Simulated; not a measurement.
# Li8Br8, a composed functional: a self-consistent calculation at fixed positions

Program: an electronic-structure code (development build), plane waves with its own PAW datasets. The cell is a slab in vacuum. It was generated, and needn't be a real material.

## Input

Lengths are in Å, energies in eV and positions fractional. Keys for the starting density, mixing and convergence are left out.

```yaml
crystal:
  lattice:
    - [3.860113, 0.0, 0.0]
    - [1.91285, -3.363198, 0.0]
    - [0.0, 0.0, 41.22190945]
  atoms:
    - { symbol: Li, position: [0.286877, 0.284657, 0.25468817] }
    - { symbol: Li, position: [0.630591, 0.566167, 0.3305459] }
    - { symbol: Li, position: [0.942911, 0.953344, 0.40960636] }
    - { symbol: Li, position: [0.335383, 0.182173, 0.48015494] }
    - { symbol: Li, position: [0.614236, 0.486184, 0.55708642] }
    - { symbol: Li, position: [0.890976, 0.924643, 0.63141528] }
    - { symbol: Li, position: [0.319966, 0.244321, 0.71565036] }
    - { symbol: Li, position: [0.561826, 0.591104, 0.79379898] }
    - { symbol: Br, position: [0.640811, 0.594641, 0.20620103] }
    - { symbol: Br, position: [0.845016, 0.954795, 0.29539244] }
    - { symbol: Br, position: [0.279224, 0.306722, 0.36853961] }
    - { symbol: Br, position: [0.649092, 0.519688, 0.44235697] }
    - { symbol: Br, position: [0.94493, 0.889425, 0.52634476] }
    - { symbol: Br, position: [0.223858, 0.226453, 0.59591786] }
    - { symbol: Br, position: [0.545899, 0.417692, 0.66897885] }
    - { symbol: Br, position: [0.932323, 0.958122, 0.74539318] }
kpoints:
  mp_grid: { grid: [5, 5, 1], shift: [0.5, 0.5, 0.0] }
magnetization:
  spin_polarized: false
scf:
  occupations: { method: fermi_dirac, width: 0.0118 }
  lower_state_search: "off"
hamiltonian:
  pseudopotentials: { kind: paw }
  xc: { exchange: { rpw86: 0.37, slater: 0.63 }, correlation: pbe }
efield:
  axis: 3
  dipole_correction: true
basis:
  ecutwfc: 420
```

## Result

- Free energy: -23351.4293 eV per cell, -1459.4643 eV per atom (its zero depends on the PAW datasets)
- Energy extrapolated to zero smearing: -23351.4267 eV per cell
- Valence electrons: 80
- k-points at the start of the run: 13
- Spin: not polarised

Electrons near each atom are the smooth valence density's integral over a sphere (radii in Å: Li 1.40, Br 1.40). The spheres may overlap, only waves up to 11 Å⁻¹ are summed, and the values aren't ionic charges.

| Atom | Electrons |
|---|---|
| Li 1 | 2.45 |
| Li 2 | 2.71 |
| Li 3 | 2.71 |
| Li 4 | 2.48 |
| Li 5 | 2.79 |
| Li 6 | 2.80 |
| Li 7 | 2.87 |
| Li 8 | 2.26 |
| Br 9 | 5.83 |
| Br 10 | 6.11 |
| Br 11 | 6.09 |
| Br 12 | 6.11 |
| Br 13 | 6.10 |
| Br 14 | 6.11 |
| Br 15 | 6.12 |
| Br 16 | 6.08 |

Long-wave Fourier components of the smooth valence density, as its integral over the cell times exp(-iG·r), in electrons:

| h k l | d, Å | Re | Im |
|---|---|---|---|
| 0 0 1 | 41.222 | -39.2 | -1.38 |
| 0 0 2 | 20.611 | -12.2 | -1.97 |
| 0 0 3 | 13.741 | 6.71 | 0.85 |
| 0 0 4 | 10.306 | 6.60 | 1.54 |
| 0 0 5 | 8.244 | 3.14 | 2.86 |
| 0 0 6 | 6.870 | -4.38 | -2.66 |
| 0 0 7 | 5.889 | -1.56 | -3.85 |
| 0 0 8 | 5.153 | -2.79 | 0.29 |
| 0 0 9 | 4.580 | 3.62 | 6.78 |
| 0 0 10 | 4.122 | 0.61 | -1.32 |
| 0 0 11 | 3.747 | 3.09 | -3.82 |
| 0 0 12 | 3.435 | -4.29 | -3.55 |
| 0 1 0 | 3.363 | -1.86 | -4.58 |
| 1 0 0 | 3.355 | -2.67 | 5.16 |

This state isn't known to be the ground state.
